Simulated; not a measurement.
# Bi4Th2, a composed functional: a self-consistent calculation at fixed positions

Program: an electronic-structure code (development build), plane waves with its own PAW datasets. The cell is strained, with displaced atoms. It was generated, and needn't be a real material.

## Input

Lengths are in Å, energies in eV and positions fractional. Keys for the starting density, mixing and convergence are left out.

```yaml
crystal:
  lattice:
    - [4.643745, -0.042243, 0.023591]
    - [-0.042243, 4.612712, -0.082764]
    - [0.048832, -0.171314, 9.308329]
  atoms:
    - { symbol: Bi, position: [0.050014, 0.084036, 0.96787] }
    - { symbol: Bi, position: [0.47903, 0.449941, 0.039856] }
    - { symbol: Bi, position: [0.467853, 0.001171, 0.640158] }
    - { symbol: Bi, position: [0.967722, 0.549109, 0.321212] }
    - { symbol: Th, position: [0.496766, 0.021056, 0.291789] }
    - { symbol: Th, position: [0.988516, 0.521586, 0.725435] }
kpoints:
  mp_grid: { grid: [4, 4, 2], shift: [0.5, 0.5, 0.0] }
magnetization:
  spin_polarized: false
scf:
  occupations: { method: fermi_dirac }
  lower_state_search: "off"
hamiltonian:
  pseudopotentials: { kind: paw }
  xc: { exchange: { rpbe: 0.41, b88: 0.59 }, correlation: pbe }
basis:
  ecutwfc: 420
```

## Result

- Free energy: -76260.4390 eV per cell, -12710.0732 eV per atom (its zero depends on the PAW datasets)
- Energy extrapolated to zero smearing: -76260.3990 eV per cell
- Valence electrons: 84
- k-points at the start of the run: 16
- Spin: not polarised

Electrons near each atom are the smooth valence density's integral over a sphere (radii in Å: Bi 1.40, Th 1.40). The spheres may overlap, only waves up to 11 Å⁻¹ are summed, and the values aren't ionic charges.

| Atom | Electrons |
|---|---|
| Bi 1 | 13.02 |
| Bi 2 | 13.01 |
| Bi 3 | 13.00 |
| Bi 4 | 13.01 |
| Th 5 | 8.53 |
| Th 6 | 8.48 |

Long-wave Fourier components of the smooth valence density, as the integral over the cell of the density times exp(-iG·r), in electrons:

| h k l | d, Å | Re | Im |
|---|---|---|---|
| 0 0 1 | 9.303 | 7.83 | -2.24 |
| 0 0 2 | 4.652 | -2.03 | -1.80 |
| 1 0 0 | 4.643 | -0.50 | -4.53 |
| 0 1 0 | 4.610 | -0.38 | -5.71 |
| 0 1 -1 | 4.191 | -5.41 | -18.9 |
| 1 0 1 | 4.171 | 5.81 | -4.47 |
| 1 0 -1 | 4.138 | -0.80 | -3.65 |
| 0 1 1 | 4.072 | -2.20 | -0.17 |
| 0 1 -2 | 3.335 | 4.87 | -3.45 |
| 1 0 2 | 3.302 | -6.56 | 14.5 |
| 1 -1 0 | 3.301 | -7.91 | -7.40 |
| 1 0 -2 | 3.270 | -1.56 | -23.2 |
| 1 1 0 | 3.242 | -12.1 | -2.69 |
| 0 1 2 | 3.217 | 2.27 | -12.5 |

This state isn't known to be the ground state.
